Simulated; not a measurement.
# Tl2Cr2F8, r2SCAN +U: a self-consistent calculation at fixed positions

Program: an electronic-structure code (development build), plane waves with its own PAW datasets. The cell is a known structure type with other elements put in, at an estimated volume. It was generated, and needn't be a real material.

## Input

Lengths are in Å, energies in eV and positions fractional. Keys for the starting density, mixing and convergence are left out.

```yaml
crystal:
  lattice:
    - [3.58145302, 3.58145302, 0.0]
    - [0.0, 3.58145302, 6.31962772]
    - [3.58145302, 0.0, 6.31962772]
  atoms:
    - { symbol: Tl, position: [0.0, 0.0, 0.0] }
    - { symbol: Tl, position: [0.5, 0.5, 0.5] }
    - { symbol: Cr, position: [0.25, 0.25, 0.25] }
    - { symbol: Cr, position: [0.75, 0.75, 0.75] }
    - { symbol: F, position: [0.0, 0.0, 0.5] }
    - { symbol: F, position: [0.5, 0.5, 0.0] }
    - { symbol: F, position: [0.0, 0.5, 0.0] }
    - { symbol: F, position: [0.5, 0.0, 0.5] }
    - { symbol: F, position: [0.3925, 0.1075, 0.1075] }
    - { symbol: F, position: [0.8925, 0.6075, 0.6075] }
    - { symbol: F, position: [0.1075, 0.3925, 0.3925] }
    - { symbol: F, position: [0.6075, 0.8925, 0.8925] }
kpoints:
  mp_grid: { grid: [4, 4, 4], shift: [0.0, 0.0, 0.0] }
magnetization:
  spin_polarized: true
scf:
  occupations: { method: methfessel_paxton, width: 0.0138 }
hamiltonian:
  pseudopotentials: { kind: paw }
  xc: r2scan
  hubbard:
    projectors: all-electron-ortho-atomic
    sites: [{ species: Cr, l: d, u_eff: 6.59 }]
basis:
  ecutwfc: 500
```

## Result

- Free energy: -36162.0436 eV per cell, -3013.5036 eV per atom (its zero depends on the PAW datasets)
- Energy extrapolated to zero smearing: -36162.0436 eV per cell
- Valence electrons: 110
- k-points at the start of the run: 36 (the crystal's symmetry wasn't imposed)
- Spin: collinear
- Total spin moment of the cell: about 0.0 μB

Electrons near each atom are the smooth valence density's integral over a sphere (radii in Å: Tl 1.40, Cr 1.40, F 0.96). The spheres may overlap, only waves up to 11 Å⁻¹ are summed, and the values aren't ionic charges. The spin moments are the program's own, from other spheres that don't overlap.

| Atom | Electrons | Spin moment, μB |
|---|---|---|
| Tl 1 | 11.11 | 0.00 |
| Tl 2 | 11.11 | 0.00 |
| Cr 3 | 15.74 | -2.30 |
| Cr 4 | 15.74 | 2.30 |
| F 5 | 6.92 | 0.00 |
| F 6 | 6.92 | 0.00 |
| F 7 | 6.92 | 0.00 |
| F 8 | 6.92 | 0.00 |
| F 9 | 6.80 | -0.01 |
| F 10 | 6.80 | 0.01 |
| F 11 | 6.80 | -0.01 |
| F 12 | 6.80 | 0.01 |

Long-wave Fourier components of the smooth valence density, as its integral over the cell times exp(-iG·r), in electrons:

| h k l | d, Å | Re | Im |
|---|---|---|---|
| 0 1 1 | 6.320 | -23.6 | 0.00 |
| 1 1 0 | 3.582 | -27.9 | 0.00 |
| 1 0 1 | 3.582 | -27.9 | 0.00 |
| 0 2 2 | 3.160 | 35.5 | 0.00 |
| 1 0 -1 | 3.116 | 28.2 | 0.00 |
| 1 1 2 | 3.116 | 28.2 | 0.00 |
| 1 2 1 | 3.116 | 28.2 | 0.00 |
| 1 -1 0 | 3.116 | 28.2 | 0.00 |
| 0 1 -1 | 2.533 | 27.7 | 0.00 |
| 2 1 1 | 2.533 | 27.7 | 0.00 |
| 1 2 3 | 2.369 | 12.1 | 0.00 |
| 1 -1 -2 | 2.369 | 12.1 | 0.00 |
| 1 3 2 | 2.369 | 12.1 | 0.00 |
| 1 -2 -1 | 2.369 | 12.1 | 0.00 |

This state isn't known to be the ground state.
